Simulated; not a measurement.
# K2FeCl6Na, a composed functional: a self-consistent calculation at fixed positions

Program: an electronic-structure code (development build), plane waves with its own PAW datasets. The cell is a known structure type with other elements put in, at an estimated volume. It was generated, and needn't be a real material.

## Input

Lengths are in Å, energies in eV and positions fractional. Keys for the starting density, mixing and convergence are left out.

```yaml
crystal:
  lattice:
    - [0.0, 4.99774785, 4.99774785]
    - [4.99774785, 0.0, 4.99774785]
    - [4.99774785, 4.99774785, 0.0]
  atoms:
    - { symbol: K, position: [0.75, 0.75, 0.75] }
    - { symbol: K, position: [0.25, 0.25, 0.25] }
    - { symbol: Fe, position: [0.0, 0.0, 0.0] }
    - { symbol: Cl, position: [0.7696, 0.7696, 0.2304] }
    - { symbol: Cl, position: [0.2304, 0.2304, 0.7696] }
    - { symbol: Cl, position: [0.2304, 0.7696, 0.7696] }
    - { symbol: Cl, position: [0.7696, 0.2304, 0.2304] }
    - { symbol: Cl, position: [0.7696, 0.2304, 0.7696] }
    - { symbol: Cl, position: [0.2304, 0.7696, 0.2304] }
    - { symbol: Na, position: [0.5, 0.5, 0.5] }
kpoints:
  mp_grid: { grid: [3, 3, 3], shift: [0.0, 0.0, 0.0] }
magnetization:
  spin_polarized: false
scf:
  occupations: { method: fermi_dirac }
  lower_state_search: "off"
hamiltonian:
  pseudopotentials: { kind: paw }
  xc: { exchange: r2scan, correlation: pbe }
basis:
  ecutwfc: 500
```

## Result

- Free energy: -15577.2163 eV per cell, -1557.7216 eV per atom (its zero depends on the PAW datasets)
- Energy extrapolated to zero smearing: -15577.0892 eV per cell
- Valence electrons: 85
- k-points at the start of the run: 4
- Spin: not polarised

Electrons near each atom are the smooth valence density's integral over a sphere (radii in Å: K 1.40, Fe 1.40, Cl 1.28, Na 1.40). The spheres may overlap, only waves up to 11 Å⁻¹ are summed, and the values aren't ionic charges.

| Atom | Electrons |
|---|---|
| K 1 | 7.79 |
| K 2 | 7.79 |
| Fe 3 | 15.72 |
| Cl 4 | 6.28 |
| Cl 5 | 6.28 |
| Cl 6 | 6.28 |
| Cl 7 | 6.28 |
| Cl 8 | 6.28 |
| Cl 9 | 6.28 |
| Na 10 | 8.29 |

Long-wave Fourier components of the smooth valence density, as its integral over the cell times exp(-iG·r), in electrons:

| h k l | d, Å | Re | Im |
|---|---|---|---|
| 0 0 1 | 5.771 | 10.6 | 0.00 |
| 0 1 0 | 5.771 | 10.6 | 0.00 |
| 1 0 0 | 5.771 | 10.6 | 0.00 |
| 1 1 1 | 5.771 | 10.6 | 0.00 |
| 0 1 1 | 4.998 | 19.0 | 0.00 |
| 1 0 1 | 4.998 | 19.0 | 0.00 |
| 1 1 0 | 4.998 | 19.0 | 0.00 |
| 0 1 -1 | 3.534 | 22.5 | 0.00 |
| 1 0 -1 | 3.534 | 22.5 | 0.00 |
| 1 1 2 | 3.534 | 22.5 | 0.00 |
| 1 -1 0 | 3.534 | 22.5 | 0.00 |
| 1 2 1 | 3.534 | 22.5 | 0.00 |
| 2 1 1 | 3.534 | 22.5 | 0.00 |
| 0 1 2 | 3.014 | 3.84 | 0.00 |

This state isn't known to be the ground state.
